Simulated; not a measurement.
# Ni2Se2Hg, a composed functional: a self-consistent calculation at fixed positions

Program: an electronic-structure code (development build), plane waves with its own PAW datasets. The cell is a slab in vacuum. It was generated, and needn't be a real material.

## Input

Lengths are in Å, energies in eV and positions fractional. Keys for the starting density, mixing and convergence are left out.

```yaml
crystal:
  lattice:
    - [3.828862, 0.0, 0.0]
    - [1.832851, -7.003967, 0.0]
    - [0.0, 0.0, 19.73947681]
  atoms:
    - { symbol: Ni, position: [0.263347, 0.443319, 0.47424994] }
    - { symbol: Ni, position: [0.824301, 0.370203, 0.56939082] }
    - { symbol: Se, position: [0.456115, 0.156781, 0.54876025] }
    - { symbol: Se, position: [0.666802, 0.640201, 0.5002636] }
    - { symbol: Hg, position: [0.032109, 0.971786, 0.43060918] }
kpoints:
  mp_grid: { grid: [5, 3, 1], shift: [0.5, 0.0, 0.0] }
magnetization:
  spin_polarized: false
scf:
  occupations: { method: fermi_dirac }
  lower_state_search: "off"
hamiltonian:
  pseudopotentials: { kind: paw }
  xc: { exchange: { b88: 0.65, slater: 0.35 }, correlation: pbesol }
efield:
  axis: 3
  dipole_correction: true
basis:
  ecutwfc: 420
```

## Result

- Free energy: -36230.6843 eV per cell, -7246.1369 eV per atom (its zero depends on the PAW datasets)
- Energy extrapolated to zero smearing: -36230.5729 eV per cell
- Valence electrons: 88
- k-points at the start of the run: 8
- Spin: not polarised

Electrons near each atom are the smooth valence density's integral over a sphere (radii in Å: Ni 1.38, Se 1.40, Hg 1.40). The spheres may overlap, only waves up to 11 Å⁻¹ are summed, and the values aren't ionic charges.

| Atom | Electrons |
|---|---|
| Ni 1 | 17.35 |
| Ni 2 | 17.41 |
| Se 3 | 14.88 |
| Se 4 | 14.95 |
| Hg 5 | 18.46 |

Long-wave Fourier components of the smooth valence density, as its integral over the cell times exp(-iG·r), in electrons:

| h k l | d, Å | Re | Im |
|---|---|---|---|
| 0 0 1 | 19.739 | -82.6 | 1.13 |
| 0 0 2 | 9.870 | 67.9 | -2.10 |
| 0 1 0 | 7.004 | -10.8 | -15.9 |
| 0 1 1 | 6.601 | 20.8 | 6.96 |
| 0 1 -1 | 6.601 | 2.32 | 21.7 |
| 0 0 3 | 6.580 | -47.3 | 2.72 |
| 0 1 2 | 5.712 | -30.0 | 2.41 |
| 0 1 -2 | 5.712 | 2.93 | -22.2 |
| 0 0 4 | 4.935 | 25.4 | -2.70 |
| 0 1 3 | 4.796 | 36.2 | -9.69 |
| 0 1 -3 | 4.796 | -4.33 | 16.9 |
| 0 1 4 | 4.034 | -38.2 | 13.3 |
| 0 1 -4 | 4.034 | 2.29 | -6.68 |
| 0 0 5 | 3.948 | -6.30 | 1.81 |

This state isn't known to be the ground state.
